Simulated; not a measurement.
# Cl6Na2LiHo, r2SCAN: a self-consistent calculation at fixed positions

Program: an electronic-structure code (development build), plane waves with its own PAW datasets. The cell is a known structure type with other elements put in, at an estimated volume. It was generated, and needn't be a real material.

## Input

Lengths are in Å, energies in eV and positions fractional. Keys for the starting density, mixing and convergence are left out.

```yaml
crystal:
  lattice:
    - [0.0, 4.97188003, 4.97188003]
    - [4.97188003, 0.0, 4.97188003]
    - [4.97188003, 4.97188003, 0.0]
  atoms:
    - { symbol: Cl, position: [0.75, 0.25, 0.25] }
    - { symbol: Cl, position: [0.25, 0.75, 0.25] }
    - { symbol: Cl, position: [0.25, 0.75, 0.75] }
    - { symbol: Cl, position: [0.75, 0.25, 0.75] }
    - { symbol: Cl, position: [0.25, 0.25, 0.75] }
    - { symbol: Cl, position: [0.75, 0.75, 0.25] }
    - { symbol: Na, position: [0.25, 0.25, 0.25] }
    - { symbol: Na, position: [0.75, 0.75, 0.75] }
    - { symbol: Li, position: [0.5, 0.5, 0.5] }
    - { symbol: Ho, position: [0.0, 0.0, 0.0] }
kpoints:
  mp_grid: { grid: [3, 3, 3], shift: [0.0, 0.0, 0.0] }
magnetization:
  spin_polarized: true
scf:
  occupations: { method: fermi_dirac }
hamiltonian:
  pseudopotentials: { kind: paw }
  xc: r2scan
basis:
  ecutwfc: 500
```

## Result

- Free energy: -21036.7484 eV per cell, -2103.6748 eV per atom (its zero depends on the PAW datasets)
- Energy extrapolated to zero smearing: -21036.7484 eV per cell
- Valence electrons: 84
- k-points at the start of the run: 14 (the crystal's symmetry wasn't imposed)
- Spin: collinear
- Total spin moment of the cell: about 4.0 μB

Electrons near each atom are the smooth valence density's integral over a sphere (radii in Å: Cl 1.28, Na 1.40, Li 1.40, Ho 1.40). The spheres may overlap, only waves up to 11 Å⁻¹ are summed, and the values aren't ionic charges. The spin moments are the program's own, from other spheres that don't overlap.

| Atom | Electrons | Spin moment, μB |
|---|---|---|
| Cl 1 | 6.31 | 0.01 |
| Cl 2 | 6.31 | 0.01 |
| Cl 3 | 6.31 | 0.01 |
| Cl 4 | 6.31 | 0.01 |
| Cl 5 | 6.31 | 0.01 |
| Cl 6 | 6.31 | 0.01 |
| Na 7 | 8.03 | 0.00 |
| Na 8 | 8.03 | 0.00 |
| Li 9 | 2.77 | 0.00 |
| Ho 10 | 19.05 | 3.92 |

Long-wave Fourier components of the smooth valence density, as its integral over the cell times exp(-iG·r), in electrons:

| h k l | d, Å | Re | Im |
|---|---|---|---|
| 0 0 1 | 5.741 | 15.6 | 0.00 |
| 0 1 0 | 5.741 | 15.6 | 0.00 |
| 1 0 0 | 5.741 | 15.6 | 0.00 |
| 1 1 1 | 5.741 | 15.6 | 0.00 |
| 0 1 1 | 4.972 | 15.3 | 0.00 |
| 1 0 1 | 4.972 | 15.3 | 0.00 |
| 1 1 0 | 4.972 | 15.3 | 0.00 |
| 0 1 -1 | 3.516 | 22.0 | 0.00 |
| 1 0 -1 | 3.516 | 22.0 | 0.00 |
| 1 1 2 | 3.516 | 22.0 | 0.00 |
| 1 2 1 | 3.516 | 22.0 | 0.00 |
| 1 -1 0 | 3.516 | 22.0 | 0.00 |
| 2 1 1 | 3.516 | 22.0 | 0.00 |
| 0 1 2 | 2.998 | 11.6 | 0.00 |

This state isn't known to be the ground state. An open f shell has many self-consistent states, and a run often ends in a higher one.
